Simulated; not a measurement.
# CaAu2Ge2, PBE with spin-orbit coupling: a self-consistent calculation at fixed positions

Program: an electronic-structure code (development build), plane waves with its own PAW datasets. The cell is strained, with displaced atoms. It was generated, and needn't be a real material.

## Input

Lengths are in Å, energies in eV and positions fractional. Keys for the starting density, mixing and convergence are left out.

```yaml
crystal:
  lattice:
    - [0.08659, 4.259107, -0.03692]
    - [4.316012, 0.08659, -0.052317]
    - [2.261708, 2.215477, -4.989356]
  atoms:
    - { symbol: Ca, position: [0.936568, 0.991764, 0.054709] }
    - { symbol: Au, position: [0.786039, 0.278491, 0.52671] }
    - { symbol: Au, position: [0.2684, 0.690339, 0.463251] }
    - { symbol: Ge, position: [0.396728, 0.414079, 0.222438] }
    - { symbol: Ge, position: [0.61248, 0.655059, 0.698095] }
kpoints:
  mp_grid: { grid: [5, 5, 4], shift: [0.0, 0.0, 0.0] }
magnetization:
  noncollinear: true
  spin_orbit: true
scf:
  occupations: { method: fermi_dirac }
hamiltonian:
  pseudopotentials: { kind: paw_fr }
  xc: pbe
basis:
  ecutwfc: 420
```

## Result

- Free energy: -36779.5912 eV per cell, -7355.9182 eV per atom (its zero depends on the PAW datasets)
- Energy extrapolated to zero smearing: -36779.5616 eV per cell
- Valence electrons: 76
- k-points at the start of the run: 51
- Spin: spinor wavefunctions, with every site's spin moment under 0.01 μB

Electrons near each atom are the smooth valence density's integral over a sphere (radii in Å: Ca 1.40, Au 1.40, Ge 1.40). The spheres may overlap, only waves up to 11 Å⁻¹ are summed, and the values aren't ionic charges.

| Atom | Electrons |
|---|---|
| Ca 1 | 8.56 |
| Au 2 | 18.35 |
| Au 3 | 18.49 |
| Ge 4 | 13.71 |
| Ge 5 | 13.72 |

Long-wave Fourier components of the smooth valence density, as its integral over the cell times exp(-iG·r), in electrons:

| h k l | d, Å | Re | Im |
|---|---|---|---|
| 0 0 1 | 4.943 | -25.2 | -4.05 |
| 0 1 1 | 3.988 | 5.59 | -0.76 |
| 1 0 1 | 3.933 | -12.5 | -1.35 |
| 0 1 0 | 3.919 | -16.5 | 3.04 |
| 1 0 0 | 3.886 | -9.41 | 2.92 |
| 1 1 1 | 3.092 | 4.29 | 1.56 |
| 1 -1 0 | 2.970 | 2.22 | 11.5 |
| 1 1 2 | 2.656 | 15.3 | -2.63 |
| 0 1 2 | 2.649 | 5.34 | -1.00 |
| 1 0 2 | 2.627 | 27.4 | 4.59 |
| 0 1 -1 | 2.589 | 17.7 | -3.89 |
| 1 1 0 | 2.588 | 25.7 | 0.13 |
| 1 0 -1 | 2.585 | 18.0 | -0.61 |
| 1 -1 -1 | 2.551 | 21.0 | -2.34 |

This state isn't known to be the ground state.
